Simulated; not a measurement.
# Ga4H4Sn4Ba4I, r2SCAN: a self-consistent calculation at fixed positions

Program: an electronic-structure code (development build), plane waves with its own PAW datasets. The cell is a crystal's, with a point defect. It was generated, and needn't be a real material.

## Input

Lengths are in Å, energies in eV and positions fractional. Keys for the starting density, mixing and convergence are left out.

```yaml
crystal:
  lattice:
    - [2.321184, 4.070307, -5.651234]
    - [-4.639552, 8.163176, 0.017726]
    - [4.709548, 0.052506, 5.718138]
  atoms:
    - { symbol: Ga, position: [0.0057, 0.149453, 0.595108] }
    - { symbol: Ga, position: [0.032508, 0.648663, 0.632766] }
    - { symbol: Ga, position: [0.509829, 0.392131, 0.121398] }
    - { symbol: Ga, position: [0.529399, 0.901307, 0.103672] }
    - { symbol: H, position: [0.370612, 0.475154, 0.308136] }
    - { symbol: H, position: [0.373861, 0.986761, 0.27583] }
    - { symbol: H, position: [0.885139, 0.191722, 0.793136] }
    - { symbol: H, position: [0.869665, 0.740576, 0.784971] }
    - { symbol: Sn, position: [0.443456, 0.10394, 0.906596] }
    - { symbol: Sn, position: [0.4018, 0.613633, 0.8728] }
    - { symbol: Sn, position: [0.953278, 0.357351, 0.384726] }
    - { symbol: Sn, position: [0.943494, 0.855232, 0.41488] }
    - { symbol: Ba, position: [0.973424, 0.000883, 0.004543] }
    - { symbol: Ba, position: [0.002996, 0.492998, 0.982851] }
    - { symbol: Ba, position: [0.532514, 0.238823, 0.485808] }
    - { symbol: Ba, position: [0.473183, 0.765693, 0.494523] }
    - { symbol: I, position: [0.72835, 0.721871, 0.25942] }
kpoints:
  mp_grid: { grid: [3, 2, 3], shift: [0.5, 0.5, 0.5] }
magnetization:
  spin_polarized: false
scf:
  occupations: { method: fermi_dirac, width: 0.0272 }
  lower_state_search: "off"
hamiltonian:
  pseudopotentials: { kind: paw }
  xc: r2scan
basis:
  ecutwfc: 500
```

## Result

- Free energy: -70762.6314 eV per cell, -4162.5077 eV per atom (its zero depends on the PAW datasets)
- Energy extrapolated to zero smearing: -70762.6254 eV per cell
- Valence electrons: 169
- k-points at the start of the run: 9
- Spin: not polarised

Electrons near each atom are the smooth valence density's integral over a sphere (radii in Å: Ga 1.40, H 0.66, Sn 1.40, Ba 1.40, I 1.40). The spheres may overlap, only waves up to 11 Å⁻¹ are summed, and the values aren't ionic charges.

| Atom | Electrons |
|---|---|
| Ga 1 | 11.94 |
| Ga 2 | 12.15 |
| Ga 3 | 11.92 |
| Ga 4 | 12.60 |
| H 5 | 0.64 |
| H 6 | 0.64 |
| H 7 | 0.65 |
| H 8 | 0.65 |
| Sn 9 | 12.31 |
| Sn 10 | 12.31 |
| Sn 11 | 12.24 |
| Sn 12 | 13.01 |
| Ba 13 | 7.34 |
| Ba 14 | 7.33 |
| Ba 15 | 7.34 |
| Ba 16 | 7.42 |
| I 17 | 16.04 |

Long-wave Fourier components of the smooth valence density, as its integral over the cell times exp(-iG·r), in electrons:

| h k l | d, Å | Re | Im |
|---|---|---|---|
| 0 1 0 | 8.690 | -0.30 | 15.1 |
| 0 0 1 | 6.676 | -1.66 | -13.9 |
| 1 0 0 | 6.575 | -0.20 | 12.5 |
| 1 1 0 | 5.956 | -12.0 | 2.11 |
| 0 1 -1 | 5.919 | -8.02 | -2.33 |
| 1 1 -1 | 5.890 | 2.25 | -12.4 |
| 1 0 -1 | 5.689 | -67.1 | -18.9 |
| 0 1 1 | 4.833 | 7.74 | -0.21 |
| 1 -1 0 | 4.737 | 6.41 | 4.71 |
| 0 2 0 | 4.345 | -13.0 | -3.99 |
| 1 2 -1 | 4.334 | 9.69 | 9.19 |
| 1 -1 -1 | 4.101 | -0.30 | 15.9 |
| 1 2 0 | 4.092 | -15.0 | -18.4 |
| 1 0 1 | 4.074 | -15.8 | 1.21 |

This state isn't known to be the ground state.
